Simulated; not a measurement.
# HoCo3B2, PBE: a self-consistent calculation at fixed positions

Program: an electronic-structure code (development build), plane waves with its own PAW datasets. The cell is strained, with displaced atoms. It was generated, and needn't be a real material.

## Input

Lengths are in Å, energies in eV and positions fractional. Keys for the starting density, mixing and convergence are left out.

```yaml
crystal:
  lattice:
    - [5.22241, 0.006839, 0.013197]
    - [-2.605282, 4.437423, -0.003319]
    - [0.00795, 0.002281, 3.09261]
  atoms:
    - { symbol: Ho, position: [0.984721, 0.986849, 0.007365], spin: 4.0 }
    - { symbol: Co, position: [0.510312, 0.998426, 0.491038], spin: 3.0 }
    - { symbol: Co, position: [0.510399, 0.502283, 0.518172], spin: 3.0 }
    - { symbol: Co, position: [0.00044, 0.488594, 0.51443], spin: 3.0 }
    - { symbol: B, position: [0.341875, 0.684962, 0.99453], spin: 0.0 }
    - { symbol: B, position: [0.66117, 0.335077, 0.004368], spin: 0.0 }
kpoints:
  mp_grid: { grid: [4, 4, 6], shift: [0.0, 0.5, 0.0] }
magnetization:
  spin_polarized: true
scf:
  occupations: { method: fermi_dirac }
hamiltonian:
  pseudopotentials: { kind: paw }
  xc: pbe
basis:
  ecutwfc: 420
```

## Result

- Free energy: -27011.9042 eV per cell, -4501.9840 eV per atom (its zero depends on the PAW datasets)
- Energy extrapolated to zero smearing: -27011.8143 eV per cell
- Valence electrons: 78
- k-points at the start of the run: 48
- Spin: collinear
- Total spin moment of the cell: about 4.0 μB

Electrons near each atom are the smooth valence density's integral over a sphere (radii in Å: Ho 1.40, Co 1.39, B 1.15). The spheres may overlap, only waves up to 11 Å⁻¹ are summed, and the values aren't ionic charges. The spin moments are the program's own, from other spheres that don't overlap.

| Atom | Electrons | Spin moment, μB |
|---|---|---|
| Ho 1 | 18.96 | 3.75 |
| Co 2 | 17.18 | 0.03 |
| Co 3 | 17.09 | 0.09 |
| Co 4 | 17.02 | 0.20 |
| B 5 | 2.83 | -0.01 |
| B 6 | 2.83 | -0.01 |

Long-wave Fourier components of the smooth valence density, as its integral over the cell times exp(-iG·r), in electrons:

| h k l | d, Å | Re | Im |
|---|---|---|---|
| 1 0 0 | 4.507 | -0.27 | 3.52 |
| 1 -1 0 | 4.497 | -0.05 | 1.55 |
| 0 1 0 | 4.441 | 0.08 | 0.81 |
| 0 0 1 | 3.093 | -21.7 | 1.29 |
| 2 -1 0 | 2.611 | 2.37 | 2.08 |
| 1 1 0 | 2.578 | 2.16 | 0.89 |
| 1 -2 0 | 2.573 | 2.22 | -0.82 |
| 1 0 1 | 2.556 | 22.2 | -0.49 |
| 1 -1 1 | 2.553 | 22.3 | -0.66 |
| 1 0 -1 | 2.544 | 22.0 | -0.15 |
| 1 -1 -1 | 2.544 | 22.3 | -1.39 |
| 0 1 1 | 2.540 | 22.2 | -1.99 |
| 0 1 -1 | 2.536 | 22.1 | 5.12 |
| 2 0 0 | 2.253 | 41.1 | -0.76 |

This state isn't known to be the ground state. An open f shell has many self-consistent states, and a run often ends in a higher one.
